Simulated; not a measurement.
# Mo5S10, a composed functional: a self-consistent calculation at fixed positions

Program: an electronic-structure code (development build), plane waves with its own PAW datasets. The cell is a slab in vacuum. It was generated, and needn't be a real material.

## Input

Lengths are in Å, energies in eV and positions fractional. Keys for the starting density, mixing and convergence are left out.

```yaml
crystal:
  lattice:
    - [5.462538, 0.0, 0.0]
    - [-1.279815, 6.295734, 0.0]
    - [0.0, 0.0, 20.148055]
  atoms:
    - { symbol: Mo, position: [0.752375, 0.03257, 0.04074], spin: 2.0 }
    - { symbol: Mo, position: [0.237502, 0.097722, 0.106198], spin: 2.0 }
    - { symbol: Mo, position: [0.724319, 0.189633, 0.187267], spin: 2.0 }
    - { symbol: Mo, position: [0.241015, 0.263936, 0.262197], spin: 2.0 }
    - { symbol: Mo, position: [0.722046, 0.321304, 0.33702], spin: 2.0 }
    - { symbol: S, position: [0.115972, 0.259269, 0.019269] }
    - { symbol: S, position: [0.635437, 0.326684, 0.092025] }
    - { symbol: S, position: [0.115557, 0.421224, 0.165331] }
    - { symbol: S, position: [0.587109, 0.469008, 0.240922] }
    - { symbol: S, position: [0.098255, 0.538328, 0.320479] }
    - { symbol: S, position: [0.021805, 0.818265, 0.057018] }
    - { symbol: S, position: [0.506775, 0.863735, 0.1344] }
    - { symbol: S, position: [0.008059, 0.930737, 0.205957] }
    - { symbol: S, position: [0.505576, 0.032907, 0.279188] }
    - { symbol: S, position: [0.023761, 0.078011, 0.353991] }
kpoints:
  mp_grid: { grid: [4, 3, 1], shift: [0.5, 0.0, 0.0] }
magnetization:
  spin_polarized: true
scf:
  occupations: { method: fermi_dirac }
hamiltonian:
  pseudopotentials: { kind: paw }
  xc: { exchange: r2scan, correlation: pbesol }
basis:
  ecutwfc: 500
```

## Result

- Free energy: -33963.5015 eV per cell, -2264.2334 eV per atom (its zero depends on the PAW datasets)
- Energy extrapolated to zero smearing: -33963.4509 eV per cell
- Valence electrons: 130
- k-points at the start of the run: 6
- Spin: collinear, with every site's spin moment under 0.01 μB

Electrons near each atom are the smooth valence density's integral over a sphere (radii in Å: Mo 1.40, S 1.32). The spheres may overlap, only waves up to 11 Å⁻¹ are summed, and the values aren't ionic charges.

| Atom | Electrons |
|---|---|
| Mo 1 | 12.86 |
| Mo 2 | 13.14 |
| Mo 3 | 13.09 |
| Mo 4 | 13.22 |
| Mo 5 | 12.75 |
| S 6 | 5.63 |
| S 7 | 5.72 |
| S 8 | 5.51 |
| S 9 | 5.85 |
| S 10 | 5.46 |
| S 11 | 5.66 |
| S 12 | 5.51 |
| S 13 | 5.38 |
| S 14 | 5.70 |
| S 15 | 5.34 |

Long-wave Fourier components of the smooth valence density, as its integral over the cell times exp(-iG·r), in electrons:

| h k l | d, Å | Re | Im |
|---|---|---|---|
| 0 0 1 | 20.148 | 39.2 | -93.1 |
| 0 0 2 | 10.074 | -25.8 | -27.3 |
| 0 0 3 | 6.716 | 12.1 | -6.21 |
| 0 1 0 | 6.296 | 22.1 | -47.5 |
| 0 1 1 | 6.009 | -14.9 | -16.1 |
| 0 1 -1 | 6.009 | 59.0 | 2.09 |
| 1 0 0 | 5.353 | 6.80 | 6.38 |
| 0 1 2 | 5.339 | 10.2 | -2.76 |
| 0 1 -2 | 5.339 | 14.7 | 37.3 |
| 1 0 1 | 5.174 | 4.97 | -0.13 |
| 1 0 -1 | 5.174 | 0.00 | 1.81 |
| 0 0 4 | 5.037 | -0.27 | -25.7 |
| 1 0 2 | 4.727 | 4.06 | 6.77 |
| 1 0 -2 | 4.727 | 9.76 | 0.80 |

This state isn't known to be the ground state.
